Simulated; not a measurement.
# Sr3Sb4Li4, r2SCAN: a self-consistent calculation at fixed positions

Program: an electronic-structure code (development build), plane waves with its own PAW datasets. The cell is a slab in vacuum. It was generated, and needn't be a real material.

## Input

Lengths are in Å, energies in eV and positions fractional. Keys for the starting density, mixing and convergence are left out.

```yaml
crystal:
  lattice:
    - [9.138714, 0.0, 0.0]
    - [4.640295, -7.836731, 0.0]
    - [0.0, 0.0, 20.3182228]
  atoms:
    - { symbol: Sr, position: [0.189786, 0.00041, 0.50194361] }
    - { symbol: Sb, position: [0.853311, 0.981988, 0.47304247] }
    - { symbol: Sb, position: [0.565698, 0.001561, 0.5394932] }
    - { symbol: Sb, position: [0.948971, 0.423635, 0.53535036] }
    - { symbol: Sb, position: [0.336651, 0.612184, 0.51233782] }
    - { symbol: Sr, position: [0.420881, 0.237753, 0.4321238] }
    - { symbol: Sr, position: [0.655771, 0.759256, 0.41834368] }
    - { symbol: Li, position: [0.702827, 0.335649, 0.45270559] }
    - { symbol: Li, position: [0.04768, 0.638223, 0.45630426] }
    - { symbol: Li, position: [0.30182, 0.319135, 0.57694636] }
    - { symbol: Li, position: [0.678783, 0.644047, 0.58165633] }
kpoints:
  mp_grid: { grid: [3, 3, 1], shift: [0.5, 0.5, 0.0] }
magnetization:
  spin_polarized: false
scf:
  occupations: { method: fermi_dirac }
  lower_state_search: "off"
hamiltonian:
  pseudopotentials: { kind: paw }
  xc: r2scan
efield:
  axis: 3
  dipole_correction: true
  amplitude: 0.103
basis:
  ecutwfc: 500
```

## Result

- Free energy: -37485.0545 eV per cell, -3407.7322 eV per atom (its zero depends on the PAW datasets)
- Energy extrapolated to zero smearing: -37484.9608 eV per cell
- Valence electrons: 102
- k-points at the start of the run: 5
- Spin: not polarised

Electrons near each atom are the smooth valence density's integral over a sphere (radii in Å: Sr 1.40, Sb 1.40, Li 1.40). The spheres may overlap, only waves up to 11 Å⁻¹ are summed, and the values aren't ionic charges.

| Atom | Electrons |
|---|---|
| Sr 1 | 8.00 |
| Sb 2 | 13.13 |
| Sb 3 | 13.24 |
| Sb 4 | 13.12 |
| Sb 5 | 13.09 |
| Sr 6 | 8.08 |
| Sr 7 | 8.00 |
| Li 8 | 2.44 |
| Li 9 | 2.60 |
| Li 10 | 2.46 |
| Li 11 | 2.56 |

Long-wave Fourier components of the smooth valence density, as its integral over the cell times exp(-iG·r), in electrons:

| h k l | d, Å | Re | Im |
|---|---|---|---|
| 0 0 1 | 20.318 | -96.2 | -1.93 |
| 0 0 2 | 10.159 | 80.9 | 2.28 |
| 1 1 0 | 7.926 | -12.2 | 8.31 |
| 1 0 0 | 7.864 | -7.49 | 5.84 |
| 0 1 0 | 7.837 | 8.58 | 3.42 |
| 1 1 1 | 7.384 | 14.2 | -9.93 |
| 1 1 -1 | 7.384 | 5.91 | -6.10 |
| 1 0 1 | 7.333 | 8.73 | -2.98 |
| 1 0 -1 | 7.333 | 3.31 | -6.55 |
| 0 1 1 | 7.312 | -6.70 | -6.56 |
| 0 1 -1 | 7.312 | -9.98 | 0.16 |
| 0 0 3 | 6.773 | -60.3 | -0.59 |
| 1 1 2 | 6.249 | -11.9 | 11.4 |
| 1 1 -2 | 6.249 | 3.53 | 2.90 |

This state isn't known to be the ground state.
